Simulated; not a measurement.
# TiO3La, r2SCAN: a self-consistent calculation at fixed positions

Program: an electronic-structure code (development build), plane waves with its own PAW datasets. The cell is a known structure type with other elements put in, at an estimated volume. It was generated, and needn't be a real material.

## Input

Lengths are in Å, energies in eV and positions fractional. Keys for the starting density, mixing and convergence are left out.

```yaml
crystal:
  lattice:
    - [4.14475903, 0.0, 0.0]
    - [0.0, 4.14475903, 0.0]
    - [0.0, 0.0, 4.14475903]
  atoms:
    - { symbol: Ti, position: [0.0, 0.0, 0.0], spin: 1.0 }
    - { symbol: O, position: [0.5, 0.0, 0.0] }
    - { symbol: O, position: [0.0, 0.5, 0.0] }
    - { symbol: O, position: [0.0, 0.0, 0.5] }
    - { symbol: La, position: [0.5, 0.5, 0.5] }
kpoints:
  mp_grid: { grid: [4, 4, 4], shift: [0.0, 0.0, 0.0] }
magnetization:
  spin_polarized: true
scf:
  occupations: { method: fermi_dirac }
hamiltonian:
  pseudopotentials: { kind: paw }
  xc: r2scan
basis:
  ecutwfc: 500
```

## Result

- Free energy: -10483.6067 eV per cell, -2096.7213 eV per atom (its zero depends on the PAW datasets)
- Energy extrapolated to zero smearing: -10483.5551 eV per cell
- Valence electrons: 41
- k-points at the start of the run: 10
- Spin: collinear
- Total spin moment of the cell: about 0.7 μB

Electrons near each atom are the smooth valence density's integral over a sphere (radii in Å: Ti 1.40, O 0.95, La 1.40). The spheres may overlap, only waves up to 11 Å⁻¹ are summed, and the values aren't ionic charges. The spin moments are the program's own, from other spheres that don't overlap.

| Atom | Electrons | Spin moment, μB |
|---|---|---|
| Ti 1 | 11.31 | 0.44 |
| O 2 | 5.68 | -0.01 |
| O 3 | 5.68 | -0.01 |
| O 4 | 5.68 | -0.01 |
| La 5 | 7.97 | 0.09 |

Long-wave Fourier components of the smooth valence density, as its integral over the cell times exp(-iG·r), in electrons:

| h k l | d, Å | Re | Im |
|---|---|---|---|
| 0 0 1 | 4.145 | 8.08 | 0.00 |
| 0 1 0 | 4.145 | 8.08 | 0.00 |
| 1 0 0 | 4.145 | 8.08 | 0.00 |
| 0 1 1 | 2.931 | 6.40 | 0.00 |
| 0 1 -1 | 2.931 | 6.40 | 0.00 |
| 1 0 1 | 2.931 | 6.40 | 0.00 |
| 1 0 -1 | 2.931 | 6.40 | 0.00 |
| 1 1 0 | 2.931 | 6.40 | 0.00 |
| 1 -1 0 | 2.931 | 6.40 | 0.00 |
| 1 1 1 | 2.393 | -7.95 | 0.00 |
| 1 1 -1 | 2.393 | -7.95 | 0.00 |
| 1 -1 1 | 2.393 | -7.95 | 0.00 |
| 1 -1 -1 | 2.393 | -7.95 | 0.00 |
| 0 0 2 | 2.072 | 16.2 | 0.00 |

This state isn't known to be the ground state.
